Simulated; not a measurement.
# TbRhB5, PBE: a self-consistent calculation at fixed positions

Program: an electronic-structure code (development build), plane waves with its own PAW datasets. The cell is a known structure type with other elements put in, then strained and with its atoms displaced. It was generated, and needn't be a real material.

## Input

Lengths are in Å, energies in eV and positions fractional. Keys for the starting density, mixing and convergence are left out.

```yaml
crystal:
  lattice:
    - [3.335442, -0.029591, -0.034352]
    - [-0.029591, 3.408667, 0.003906]
    - [-0.055538, 0.006316, 5.628862]
  atoms:
    - { symbol: Tb, position: [0.006534, 0.011132, 0.001244] }
    - { symbol: Rh, position: [0.000428, 0.006554, 0.499085] }
    - { symbol: B, position: [0.50131, 0.487537, 0.002955] }
    - { symbol: B, position: [0.016057, 0.50725, 0.302998] }
    - { symbol: B, position: [0.492971, 0.992384, 0.301112] }
    - { symbol: B, position: [0.007446, 0.50953, 0.702179] }
    - { symbol: B, position: [0.496236, 0.996528, 0.701578] }
kpoints:
  mp_grid: { grid: [5, 5, 3], shift: [0.0, 0.5, 0.0] }
magnetization:
  spin_polarized: true
scf:
  occupations: { method: fermi_dirac }
hamiltonian:
  pseudopotentials: { kind: paw }
  xc: pbe
basis:
  ecutwfc: 420
```

## Result

- Free energy: -17120.9634 eV per cell, -2445.8519 eV per atom (its zero depends on the PAW datasets)
- Energy extrapolated to zero smearing: -17120.9179 eV per cell
- Valence electrons: 51
- k-points at the start of the run: 38
- Spin: collinear
- Total spin moment of the cell: about 5.6 μB

Electrons near each atom are the smooth valence density's integral over a sphere (radii in Å: Tb 1.40, Rh 1.40, B 1.15). The spheres may overlap, only waves up to 11 Å⁻¹ are summed, and the values aren't ionic charges. The spin moments are the program's own, from other spheres that don't overlap.

| Atom | Electrons | Spin moment, μB |
|---|---|---|
| Tb 1 | 17.83 | 5.88 |
| Rh 2 | 17.83 | 0.02 |
| B 3 | 2.76 | -0.07 |
| B 4 | 3.04 | -0.05 |
| B 5 | 3.12 | -0.05 |
| B 6 | 3.01 | -0.05 |
| B 7 | 3.08 | -0.05 |

Long-wave Fourier components of the smooth valence density, as its integral over the cell times exp(-iG·r), in electrons:

| h k l | d, Å | Re | Im |
|---|---|---|---|
| 0 0 1 | 5.628 | 0.98 | -0.22 |
| 0 1 0 | 3.408 | 22.9 | -1.25 |
| 1 0 0 | 3.335 | 22.6 | -0.87 |
| 0 1 1 | 2.918 | -0.43 | -0.67 |
| 0 1 -1 | 2.913 | -0.43 | -0.41 |
| 1 0 -1 | 2.894 | -0.33 | -0.23 |
| 1 0 1 | 2.844 | -0.48 | -0.45 |
| 0 0 2 | 2.814 | 18.4 | 0.00 |
| 1 -1 0 | 2.405 | 15.2 | 0.53 |
| 1 1 0 | 2.363 | 14.9 | -1.23 |
| 1 -1 -1 | 2.224 | 2.23 | 0.01 |
| 1 -1 1 | 2.199 | 2.27 | -0.24 |
| 1 1 -1 | 2.189 | 2.17 | -0.42 |
| 1 0 -2 | 2.172 | 15.1 | -0.25 |

This state isn't known to be the ground state. An open f shell has many self-consistent states, and a run often ends in a higher one.
